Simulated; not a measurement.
# Ag2S4Al2Ca3Te3, PBE: a self-consistent calculation at fixed positions

Program: an electronic-structure code (development build), plane waves with its own PAW datasets. The cell is a stack of two films. It was generated, and needn't be a real material.

## Input

Lengths are in Å, energies in eV and positions fractional. Keys for the starting density, mixing and convergence are left out.

```yaml
crystal:
  lattice:
    - [5.527848, 9.3e-05, -0.036472]
    - [-2.371409, -4.505137, 0.052087]
    - [-0.098063, -0.119797, 14.929226]
  atoms:
    - { symbol: Ag, position: [0.435307, 0.415874, 0.154098] }
    - { symbol: Ag, position: [0.807801, 0.12494, 0.032572] }
    - { symbol: S, position: [0.780919, 0.840634, 0.217631] }
    - { symbol: S, position: [0.374626, 0.147076, 0.324727] }
    - { symbol: S, position: [0.995538, 0.454968, 0.416702] }
    - { symbol: S, position: [0.123356, 0.540312, 0.088905] }
    - { symbol: Al, position: [0.665635, 0.056136, 0.385212] }
    - { symbol: Al, position: [0.08994, 0.755582, 0.256961] }
    - { symbol: Ca, position: [0.046419, 0.258886, 0.587047] }
    - { symbol: Ca, position: [0.367692, 0.949491, 0.762736] }
    - { symbol: Ca, position: [0.691716, 0.580752, 0.941804] }
    - { symbol: Te, position: [0.395619, 0.969832, 0.486787] }
    - { symbol: Te, position: [0.697656, 0.622668, 0.682843] }
    - { symbol: Te, position: [0.051848, 0.286309, 0.845619] }
kpoints:
  mp_grid: { grid: [4, 4, 2], shift: [0.0, 0.5, 0.0] }
magnetization:
  spin_polarized: false
scf:
  occupations: { method: gaussian, width: 0.2695 }
  lower_state_search: "off"
hamiltonian:
  pseudopotentials: { kind: paw }
  xc: pbe
basis:
  ecutwfc: 420
```

## Result

- Free energy: -46257.7998 eV per cell, -3304.1286 eV per atom (its zero depends on the PAW datasets)
- Energy extrapolated to zero smearing: -46257.7079 eV per cell
- Valence electrons: 146
- k-points at the start of the run: 16
- Spin: not polarised

Electrons near each atom are the smooth valence density's integral over a sphere (radii in Å: Ag 1.40, S 1.32, Al 1.40, Ca 1.40, Te 1.40). The spheres may overlap, only waves up to 11 Å⁻¹ are summed, and the values aren't ionic charges.

| Atom | Electrons |
|---|---|
| Ag 1 | 18.17 |
| Ag 2 | 18.18 |
| S 3 | 5.51 |
| S 4 | 5.63 |
| S 5 | 5.50 |
| S 6 | 5.46 |
| Al 7 | 3.38 |
| Al 8 | 2.46 |
| Ca 9 | 8.35 |
| Ca 10 | 8.35 |
| Ca 11 | 8.34 |
| Te 12 | 14.51 |
| Te 13 | 14.15 |
| Te 14 | 14.14 |

Long-wave Fourier components of the smooth valence density, as its integral over the cell times exp(-iG·r), in electrons:

| h k l | d, Å | Re | Im |
|---|---|---|---|
| 0 0 1 | 14.927 | 13.4 | 3.20 |
| 0 0 2 | 7.463 | 6.24 | -14.6 |
| 0 0 3 | 4.976 | -10.6 | -14.7 |
| 1 0 0 | 4.891 | -5.87 | 7.06 |
| 1 0 -1 | 4.654 | 14.0 | 4.87 |
| 1 0 1 | 4.643 | 1.38 | 30.6 |
| 1 -1 0 | 4.527 | 6.23 | 12.6 |
| 0 1 0 | 4.505 | -3.84 | -20.6 |
| 1 -1 -1 | 4.356 | 18.2 | 21.2 |
| 0 1 1 | 4.332 | -17.9 | -13.0 |
| 1 -1 1 | 4.308 | 10.7 | 17.2 |
| 0 1 -1 | 4.293 | -8.17 | -14.2 |
| 1 0 -2 | 4.099 | -0.17 | -3.78 |
| 1 0 2 | 4.083 | 16.1 | 20.6 |

This state isn't known to be the ground state.
